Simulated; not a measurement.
# Te4K4Mn2, r2SCAN with spin-orbit coupling: a self-consistent calculation at fixed positions

Program: an electronic-structure code (development build), plane waves with its own PAW datasets. The cell is strained, with displaced atoms. It was generated, and needn't be a real material.

## Input

Lengths are in Å, energies in eV and positions fractional. Keys for the starting density, mixing and convergence are left out.

```yaml
crystal:
  lattice:
    - [-0.013236, 0.005586, 6.796433]
    - [7.367759, -0.019121, -0.014401]
    - [3.672464, 6.956427, -3.399685]
  atoms:
    - { symbol: Te, position: [0.897804, 0.315125, 0.779599] }
    - { symbol: Te, position: [0.100848, 0.701241, 0.211384] }
    - { symbol: Te, position: [0.611977, 0.071798, 0.225913] }
    - { symbol: Te, position: [0.402611, 0.911731, 0.791759] }
    - { symbol: K, position: [0.148248, 0.191349, 0.284008] }
    - { symbol: K, position: [0.855435, 0.812727, 0.707798] }
    - { symbol: K, position: [0.346402, 0.466568, 0.71501] }
    - { symbol: K, position: [0.652575, 0.526133, 0.298778] }
    - { symbol: Mn, position: [0.254927, 0.004671, 0.010398] }
    - { symbol: Mn, position: [0.758361, 0.986712, 0.006823] }
kpoints:
  mp_grid: { grid: [3, 3, 3], shift: [0.5, 0.5, 0.5] }
magnetization:
  noncollinear: true
  spin_orbit: true
scf:
  occupations: { method: fermi_dirac }
hamiltonian:
  pseudopotentials: { kind: paw_fr }
  xc: r2scan
basis:
  ecutwfc: 500
```

## Result

- Free energy: -41911.1621 eV per cell, -4191.1162 eV per atom (its zero depends on the PAW datasets)
- Energy extrapolated to zero smearing: -41910.9266 eV per cell
- Valence electrons: 130
- k-points at the start of the run: 14
- Spin: spinor wavefunctions, with every site's spin moment under 0.01 μB

Electrons near each atom are the smooth valence density's integral over a sphere (radii in Å: Te 1.40, K 1.40, Mn 1.40). The spheres may overlap, only waves up to 11 Å⁻¹ are summed, and the values aren't ionic charges.

| Atom | Electrons |
|---|---|
| Te 1 | 14.17 |
| Te 2 | 14.21 |
| Te 3 | 14.20 |
| Te 4 | 14.18 |
| K 5 | 7.83 |
| K 6 | 7.84 |
| K 7 | 7.83 |
| K 8 | 7.83 |
| Mn 9 | 14.23 |
| Mn 10 | 14.26 |

Long-wave Fourier components of the smooth valence density, as the integral over the cell of the density times exp(-iG·r), in electrons:

| h k l | d, Å | Re | Im |
|---|---|---|---|
| 0 0 1 | 6.969 | 32.1 | -1.53 |
| 0 1 0 | 6.527 | 33.0 | 2.11 |
| 0 1 1 | 6.500 | 34.4 | -1.60 |
| 1 0 0 | 6.113 | 1.17 | 0.98 |
| 1 0 -1 | 6.105 | 0.17 | -1.53 |
| 1 -1 -1 | 5.005 | 2.05 | 0.96 |
| 1 1 0 | 4.986 | -5.82 | -0.10 |
| 1 -1 0 | 4.074 | -20.2 | 0.90 |
| 1 1 -1 | 4.059 | -22.8 | 0.19 |
| 1 -1 -2 | 4.056 | 23.9 | -0.01 |
| 1 1 1 | 4.051 | 19.9 | -1.11 |
| 0 1 -1 | 3.939 | 26.6 | 5.10 |
| 0 1 2 | 3.921 | 27.2 | -1.05 |
| 1 0 1 | 3.838 | 0.80 | -1.91 |

A later search on this cell and these settings reached a state 689 meV per atom lower, so the state above isn't the ground state.
